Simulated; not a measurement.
# MgRb, r2SCAN: a self-consistent calculation at fixed positions

Program: an electronic-structure code (development build), plane waves with its own PAW datasets. The cell is a known structure type with other elements put in, at an estimated volume. It was generated, and needn't be a real material.

## Input

Lengths are in Å, energies in eV and positions fractional. Keys for the starting density, mixing and convergence are left out.

```yaml
crystal:
  lattice:
    - [0.0, 3.141938, 3.141938]
    - [3.141938, 0.0, 3.141938]
    - [3.141938, 3.141938, 0.0]
  atoms:
    - { symbol: Mg, position: [0.0, 0.0, 0.0] }
    - { symbol: Rb, position: [0.5, 0.5, 0.5] }
kpoints:
  mp_grid: { grid: [5, 5, 5], shift: [0.0, 0.0, 0.0] }
magnetization:
  spin_polarized: false
scf:
  occupations: { method: cold, width: 0.046 }
  lower_state_search: "off"
hamiltonian:
  pseudopotentials: { kind: paw }
  xc: r2scan
basis:
  ecutwfc: 500
```

## Result

- Free energy: -5201.8775 eV per cell, -2600.9387 eV per atom (its zero depends on the PAW datasets)
- Energy extrapolated to zero smearing: -5201.8766 eV per cell
- Valence electrons: 19
- k-points at the start of the run: 10
- Spin: not polarised

Electrons near each atom are the smooth valence density's integral over a sphere (radii in Å: Mg 1.40, Rb 1.40). The spheres may overlap, only waves up to 11 Å⁻¹ are summed, and the values aren't ionic charges.

| Atom | Electrons |
|---|---|
| Mg 1 | 8.94 |
| Rb 2 | 7.60 |

Long-wave Fourier components of the smooth valence density, as its integral over the cell times exp(-iG·r), in electrons:

| h k l | d, Å | Re | Im |
|---|---|---|---|
| 1 1 1 | 3.628 | 2.58 | 0.00 |
| 0 0 1 | 3.628 | 2.58 | 0.00 |
| 0 1 0 | 3.628 | 2.58 | 0.00 |
| 1 0 0 | 3.628 | 2.58 | 0.00 |
| 0 1 1 | 3.142 | 11.6 | 0.00 |
| 1 0 1 | 3.142 | 11.6 | 0.00 |
| 1 1 0 | 3.142 | 11.6 | 0.00 |
| 1 1 2 | 2.222 | 8.59 | 0.00 |
| 1 -1 0 | 2.222 | 8.59 | 0.00 |
| 0 1 -1 | 2.222 | 8.59 | 0.00 |
| 1 0 -1 | 2.222 | 8.59 | 0.00 |
| 1 2 1 | 2.222 | 8.59 | 0.00 |
| 2 1 1 | 2.222 | 8.59 | 0.00 |
| 0 1 2 | 1.895 | 4.01 | 0.00 |

This state isn't known to be the ground state.
